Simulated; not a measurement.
# Cl6Be2, a composed functional: a self-consistent calculation at fixed positions

Program: an electronic-structure code (development build), plane waves with its own PAW datasets. The cell is a known structure type with other elements put in, then strained and with its atoms displaced. It was generated, and needn't be a real material.

## Input

Lengths are in Å, energies in eV and positions fractional. Keys for the starting density, mixing and convergence are left out.

```yaml
crystal:
  lattice:
    - [6.823336, 0.029942, 0.011585]
    - [-3.385738, 5.857084, 0.045762]
    - [0.006613, 0.033983, 3.957173]
  atoms:
    - { symbol: Cl, position: [0.389399, 0.296373, 0.265481] }
    - { symbol: Cl, position: [0.095234, 0.403604, 0.744054] }
    - { symbol: Cl, position: [0.694384, 0.089556, 0.257196] }
    - { symbol: Cl, position: [0.621957, 0.706151, 0.750263] }
    - { symbol: Cl, position: [0.923241, 0.611777, 0.244833] }
    - { symbol: Cl, position: [0.306279, 0.921236, 0.737765] }
    - { symbol: Be, position: [0.338999, 0.674559, 0.240608] }
    - { symbol: Be, position: [0.665056, 0.330505, 0.750903] }
kpoints:
  mp_grid: { grid: [3, 3, 5], shift: [0.0, 0.5, 0.0] }
magnetization:
  spin_polarized: false
scf:
  occupations: { method: gaussian, width: 0.1202 }
  lower_state_search: "off"
hamiltonian:
  pseudopotentials: { kind: paw }
  xc: { exchange: { pbe: 0.35, b88: 0.65 }, correlation: lda }
basis:
  ecutwfc: 420
```

## Result

- Free energy: -6792.6517 eV per cell, -849.0815 eV per atom (its zero depends on the PAW datasets)
- Energy extrapolated to zero smearing: -6792.6007 eV per cell
- Valence electrons: 46
- k-points at the start of the run: 23
- Spin: not polarised

Electrons near each atom are the smooth valence density's integral over a sphere (radii in Å: Cl 1.28, Be 1.31). The spheres may overlap, only waves up to 11 Å⁻¹ are summed, and the values aren't ionic charges.

| Atom | Electrons |
|---|---|
| Cl 1 | 6.12 |
| Cl 2 | 6.12 |
| Cl 3 | 6.14 |
| Cl 4 | 6.12 |
| Cl 5 | 6.12 |
| Cl 6 | 6.13 |
| Be 7 | 0.97 |
| Be 8 | 0.98 |

Long-wave Fourier components of the smooth valence density, as its integral over the cell times exp(-iG·r), in electrons:

| h k l | d, Å | Re | Im |
|---|---|---|---|
| 1 0 0 | 5.922 | -3.92 | -0.24 |
| 1 -1 0 | 5.877 | -4.52 | -0.52 |
| 0 1 0 | 5.871 | -3.50 | 0.15 |
| 0 0 1 | 3.957 | -0.99 | 0.02 |
| 2 -1 0 | 3.412 | -8.50 | 0.35 |
| 1 1 0 | 3.408 | -9.23 | 0.95 |
| 1 -2 0 | 3.382 | -7.14 | -0.65 |
| 0 1 1 | 3.308 | -6.38 | 0.46 |
| 1 0 1 | 3.308 | 6.00 | 0.40 |
| 1 -1 -1 | 3.291 | 5.88 | -0.30 |
| 1 -1 1 | 3.273 | -5.76 | 0.45 |
| 1 0 -1 | 3.272 | -5.09 | 0.56 |
| 0 1 -1 | 3.255 | 5.74 | 0.56 |
| 2 0 0 | 2.961 | -1.41 | -0.43 |

This state isn't known to be the ground state.
